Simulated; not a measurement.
# Mn2O2, r2SCAN +U: a self-consistent calculation at fixed positions

Program: an electronic-structure code (development build), plane waves with its own PAW datasets. The cell is a known structure type with other elements put in, at an estimated volume. It was generated, and needn't be a real material.

## Input

Lengths are in Å, energies in eV and positions fractional. Keys for the starting density, mixing and convergence are left out.

```yaml
crystal:
  lattice:
    - [4.52929637, 2.26464819, 2.26464819]
    - [2.26464819, 4.52929637, 2.26464819]
    - [2.26464819, 2.26464819, 4.52929637]
  atoms:
    - { symbol: Mn, position: [0.0, 0.0, 0.0], spin: 5.0 }
    - { symbol: Mn, position: [0.5, 0.5, 0.5], spin: -5.0 }
    - { symbol: O, position: [0.25, 0.25, 0.25] }
    - { symbol: O, position: [0.75, 0.75, 0.75] }
kpoints:
  mp_grid: { grid: [7, 7, 7], shift: [0.5, 0.5, 0.5] }
magnetization:
  spin_polarized: true
scf:
  occupations: { method: fermi_dirac }
hamiltonian:
  pseudopotentials: { kind: paw }
  xc: r2scan
  hubbard:
    projectors: all-electron-ortho-atomic
    sites: [{ species: Mn, l: d, u_eff: 6.79 }]
basis:
  ecutwfc: 500
```

## Result

- Free energy: -8945.6318 eV per cell, -2236.4079 eV per atom (its zero depends on the PAW datasets)
- Energy extrapolated to zero smearing: -8945.6318 eV per cell
- Valence electrons: 42
- k-points at the start of the run: 44
- Spin: collinear
- Total spin moment of the cell: about 0.0 μB

Electrons near each atom are the smooth valence density's integral over a sphere (radii in Å: Mn 1.40, O 0.95). The spheres may overlap, only waves up to 11 Å⁻¹ are summed, and the values aren't ionic charges. The spin moments are the program's own, from other spheres that don't overlap.

| Atom | Electrons | Spin moment, μB |
|---|---|---|
| Mn 1 | 13.96 | 4.40 |
| Mn 2 | 13.96 | -4.40 |
| O 3 | 5.72 | 0.00 |
| O 4 | 5.72 | 0.00 |

Long-wave Fourier components of the smooth valence density, as its integral over the cell times exp(-iG·r), in electrons:

| h k l | d, Å | Re | Im |
|---|---|---|---|
| 2 2 2 | 2.615 | 10.7 | 0.00 |
| 0 1 1 | 2.615 | 10.7 | 0.00 |
| 1 0 1 | 2.615 | 10.7 | 0.00 |
| 1 1 0 | 2.615 | 10.7 | 0.00 |
| 1 1 2 | 2.265 | 24.2 | 0.00 |
| 1 2 1 | 2.265 | 24.2 | 0.00 |
| 2 1 1 | 2.265 | 24.2 | 0.00 |
| 2 3 3 | 1.601 | 15.8 | 0.00 |
| 3 3 2 | 1.601 | 15.8 | 0.00 |
| 3 2 3 | 1.601 | 15.8 | 0.00 |
| 0 1 -1 | 1.601 | 15.8 | 0.00 |
| 1 0 -1 | 1.601 | 15.8 | 0.00 |
| 1 -1 0 | 1.601 | 15.8 | 0.00 |
| 3 4 3 | 1.366 | 6.34 | 0.00 |

This state isn't known to be the ground state.
